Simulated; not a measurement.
# La2Fe2As2O2, PBE +U: a self-consistent calculation at fixed positions

Program: an electronic-structure code (development build), plane waves with its own PAW datasets. The cell is strained, with displaced atoms. It was generated, and needn't be a real material.

## Input

Lengths are in Å, energies in eV and positions fractional. Keys for the starting density, mixing and convergence are left out.

```yaml
crystal:
  lattice:
    - [4.025916, -0.011287, -0.011052]
    - [-0.011287, 4.043731, 0.024119]
    - [-0.02394, 0.052245, 8.755725]
  atoms:
    - { symbol: La, position: [0.262095, 0.240982, 0.134949] }
    - { symbol: La, position: [0.753636, 0.763795, 0.854383] }
    - { symbol: Fe, position: [0.741125, 0.246617, 0.50127] }
    - { symbol: Fe, position: [0.247928, 0.75246, 0.503662] }
    - { symbol: As, position: [0.25943, 0.244218, 0.649061] }
    - { symbol: As, position: [0.742739, 0.737714, 0.34939] }
    - { symbol: O, position: [0.768524, 0.251478, 0.998429] }
    - { symbol: O, position: [0.260074, 0.751717, 0.996061] }
kpoints:
  mp_grid: { grid: [5, 5, 2], shift: [0.5, 0.0, 0.0] }
magnetization:
  spin_polarized: true
scf:
  occupations: { method: fermi_dirac }
hamiltonian:
  pseudopotentials: { kind: paw }
  xc: pbe
  hubbard:
    projectors: atomic
    sites: [{ species: Fe, l: d, u: 7.52, j: 0.91 }]
basis:
  ecutwfc: 420
```

## Result

- Free energy: -32311.8846 eV per cell, -4038.9856 eV per atom (its zero depends on the PAW datasets)
- Energy extrapolated to zero smearing: -32311.8475 eV per cell
- Valence electrons: 96
- k-points at the start of the run: 26
- Spin: collinear
- Total spin moment of the cell: about 0.0 μB

Electrons near each atom are the smooth valence density's integral over a sphere (radii in Å: La 1.40, Fe 1.40, As 1.40, O 0.95). The spheres may overlap, only waves up to 11 Å⁻¹ are summed, and the values aren't ionic charges. The spin moments are the program's own, from other spheres that don't overlap.

| Atom | Electrons | Spin moment, μB |
|---|---|---|
| La 1 | 8.33 | 0.00 |
| La 2 | 8.31 | 0.00 |
| Fe 3 | 15.71 | -2.67 |
| Fe 4 | 15.70 | 2.69 |
| As 5 | 14.40 | -0.02 |
| As 6 | 14.33 | 0.02 |
| O 7 | 5.72 | 0.00 |
| O 8 | 5.72 | 0.00 |

Long-wave Fourier components of the smooth valence density, as its integral over the cell times exp(-iG·r), in electrons:

| h k l | d, Å | Re | Im |
|---|---|---|---|
| 0 0 1 | 8.755 | -23.4 | 1.01 |
| 0 0 2 | 4.378 | 27.6 | -0.72 |
| 0 1 0 | 4.043 | 0.90 | -0.04 |
| 1 0 0 | 4.026 | -1.86 | -0.02 |
| 0 1 1 | 3.688 | 9.92 | 1.02 |
| 1 0 -1 | 3.665 | -9.03 | -0.48 |
| 0 1 -1 | 3.654 | -9.47 | -1.38 |
| 1 0 1 | 3.650 | 11.6 | 0.09 |
| 0 1 2 | 2.988 | -26.2 | -1.71 |
| 1 0 -2 | 2.971 | 27.2 | -1.26 |
| 1 0 2 | 2.955 | -26.8 | -0.22 |
| 0 1 -2 | 2.953 | 26.9 | 0.28 |
| 0 0 3 | 2.918 | -1.45 | 1.11 |
| 1 -1 0 | 2.861 | -4.14 | -1.49 |

This state isn't known to be the ground state.
